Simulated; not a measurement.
# BaNd2CoO4, PBE: a self-consistent calculation at fixed positions

Program: an electronic-structure code (development build), plane waves with its own PAW datasets. The cell is a crystal's, with a point defect. It was generated, and needn't be a real material.

## Input

Lengths are in Å, energies in eV and positions fractional. Keys for the starting density, mixing and convergence are left out.

```yaml
crystal:
  lattice:
    - [0.041934, 5.838189, 0.098457]
    - [3.746265, 0.026811, -0.054827]
    - [1.979046, 2.834969, -5.804176]
  atoms:
    - { symbol: Ba, position: [0.985635, 0.001483, 0.010194] }
    - { symbol: Nd, position: [0.709236, 0.209552, 0.590902] }
    - { symbol: Nd, position: [0.288946, 0.800982, 0.409746] }
    - { symbol: Co, position: [0.494021, 0.502407, 0.000546] }
    - { symbol: O, position: [0.487051, 0.996753, 0.013337] }
    - { symbol: O, position: [0.109849, 0.346545, 0.299722] }
    - { symbol: O, position: [0.881715, 0.650564, 0.704822] }
    - { symbol: O, position: [0.407163, 0.645811, 0.706526] }
kpoints:
  mp_grid: { grid: [4, 5, 3], shift: [0.5, 0.0, 0.0] }
magnetization:
  spin_polarized: false
scf:
  occupations: { method: fermi_dirac }
  lower_state_search: "off"
hamiltonian:
  pseudopotentials: { kind: paw }
  xc: pbe
basis:
  ecutwfc: 420
```

## Result

- Free energy: -28012.4001 eV per cell, -3501.5500 eV per atom (its zero depends on the PAW datasets)
- Energy extrapolated to zero smearing: -28011.8441 eV per cell
- Valence electrons: 79
- k-points at the start of the run: 30
- Spin: not polarised

Electrons near each atom are the smooth valence density's integral over a sphere (radii in Å: Ba 1.40, Nd 1.40, Co 1.39, O 0.95). The spheres may overlap, only waves up to 11 Å⁻¹ are summed, and the values aren't ionic charges.

| Atom | Electrons |
|---|---|
| Ba 1 | 7.38 |
| Nd 2 | 11.68 |
| Nd 3 | 11.74 |
| Co 4 | 17.09 |
| O 5 | 5.75 |
| O 6 | 5.65 |
| O 7 | 5.64 |
| O 8 | 5.64 |

Long-wave Fourier components of the smooth valence density, as its integral over the cell times exp(-iG·r), in electrons:

| h k l | d, Å | Re | Im |
|---|---|---|---|
| 0 0 1 | 5.822 | 4.80 | 4.47 |
| 1 0 0 | 5.289 | -15.6 | -3.26 |
| 1 0 1 | 5.147 | -25.7 | -3.98 |
| 0 1 1 | 3.596 | -8.80 | -4.49 |
| 0 1 0 | 3.535 | -8.47 | 3.95 |
| 1 0 -1 | 3.283 | -0.78 | 3.98 |
| 1 0 2 | 3.182 | -3.06 | 4.21 |
| 1 1 1 | 3.173 | -1.21 | 5.22 |
| 1 -1 0 | 3.130 | -0.71 | 4.77 |
| 2 0 1 | 2.918 | 19.4 | 1.84 |
| 0 0 2 | 2.911 | 14.1 | -3.44 |
| 1 -1 -1 | 2.808 | 16.9 | -0.76 |
| 1 1 2 | 2.794 | 24.5 | -0.93 |
| 1 1 0 | 2.779 | 16.8 | -1.90 |

This state isn't known to be the ground state.
